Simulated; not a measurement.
# K4Yb4S8, r2SCAN: a self-consistent calculation at fixed positions

Program: an electronic-structure code (development build), plane waves with its own PAW datasets. The cell is a slab in vacuum. It was generated, and needn't be a real material.

## Input

Lengths are in Å, energies in eV and positions fractional. Keys for the starting density, mixing and convergence are left out.

```yaml
crystal:
  lattice:
    - [3.777466, 0.0, 0.0]
    - [0.034051, 7.558514, 0.0]
    - [0.0, 0.0, 24.766459]
  atoms:
    - { symbol: K, position: [0.883736, 0.944956, 0.033838] }
    - { symbol: K, position: [0.386697, 0.851735, 0.15335] }
    - { symbol: K, position: [0.852649, 0.711011, 0.291063] }
    - { symbol: K, position: [0.396688, 0.572212, 0.414996] }
    - { symbol: Yb, position: [0.404798, 0.47616, 0.028094] }
    - { symbol: Yb, position: [0.905742, 0.335925, 0.160104] }
    - { symbol: Yb, position: [0.421952, 0.205763, 0.288104] }
    - { symbol: Yb, position: [0.909014, 0.075497, 0.412767] }
    - { symbol: S, position: [0.836717, 0.614919, 0.090473] }
    - { symbol: S, position: [0.40875, 0.490748, 0.217628] }
    - { symbol: S, position: [0.845958, 0.349561, 0.352393] }
    - { symbol: S, position: [0.407486, 0.201393, 0.477858] }
    - { symbol: S, position: [0.391407, 0.214316, 0.096019] }
    - { symbol: S, position: [0.877261, 0.069408, 0.223446] }
    - { symbol: S, position: [0.404061, 0.946321, 0.35211] }
    - { symbol: S, position: [0.831046, 0.794484, 0.489874] }
kpoints:
  mp_grid: { grid: [5, 3, 1], shift: [0.5, 0.5, 0.0] }
magnetization:
  spin_polarized: false
scf:
  occupations: { method: fermi_dirac, width: 0.0189 }
  lower_state_search: standard
hamiltonian:
  pseudopotentials: { kind: paw }
  xc: r2scan
basis:
  ecutwfc: 500
```

## Result

- Free energy: -68661.5261 eV per cell, -4291.3454 eV per atom (its zero depends on the PAW datasets)
- Energy extrapolated to zero smearing: -68661.5144 eV per cell
- Valence electrons: 180
- k-points at the start of the run: 8
- Spin: not polarised

Electrons near each atom are the smooth valence density's integral over a sphere (radii in Å: K 1.40, Yb 1.40, S 1.32). The spheres may overlap, only waves up to 11 Å⁻¹ are summed, and the values aren't ionic charges.

| Atom | Electrons |
|---|---|
| K 1 | 7.87 |
| K 2 | 7.90 |
| K 3 | 7.90 |
| K 4 | 7.89 |
| Yb 5 | 22.15 |
| Yb 6 | 22.17 |
| Yb 7 | 22.15 |
| Yb 8 | 22.11 |
| S 9 | 5.48 |
| S 10 | 5.44 |
| S 11 | 5.49 |
| S 12 | 5.13 |
| S 13 | 5.49 |
| S 14 | 5.49 |
| S 15 | 5.53 |
| S 16 | 4.95 |

Long-wave Fourier components of the smooth valence density, as its integral over the cell times exp(-iG·r), in electrons:

| h k l | d, Å | Re | Im |
|---|---|---|---|
| 0 0 1 | 24.767 | 7.02 | -111 |
| 0 0 2 | 12.383 | 4.94 | 0.79 |
| 0 0 3 | 8.255 | 10.0 | -37.2 |
| 0 1 0 | 7.559 | -2.79 | -40.4 |
| 0 1 1 | 7.229 | -69.7 | -1.33 |
| 0 1 -1 | 7.229 | -2.60 | 3.78 |
| 0 1 2 | 6.452 | -5.82 | 45.5 |
| 0 1 -2 | 6.452 | -8.48 | -11.4 |
| 0 0 4 | 6.192 | 2.41 | -0.62 |
| 0 1 3 | 5.575 | -0.69 | 0.60 |
| 0 1 -3 | 5.575 | -3.95 | 3.11 |
| 0 0 5 | 4.953 | 13.9 | -18.7 |
| 0 1 4 | 4.790 | -4.71 | 14.4 |
| 0 1 -4 | 4.790 | -14.7 | -6.21 |

This state isn't known to be the ground state.
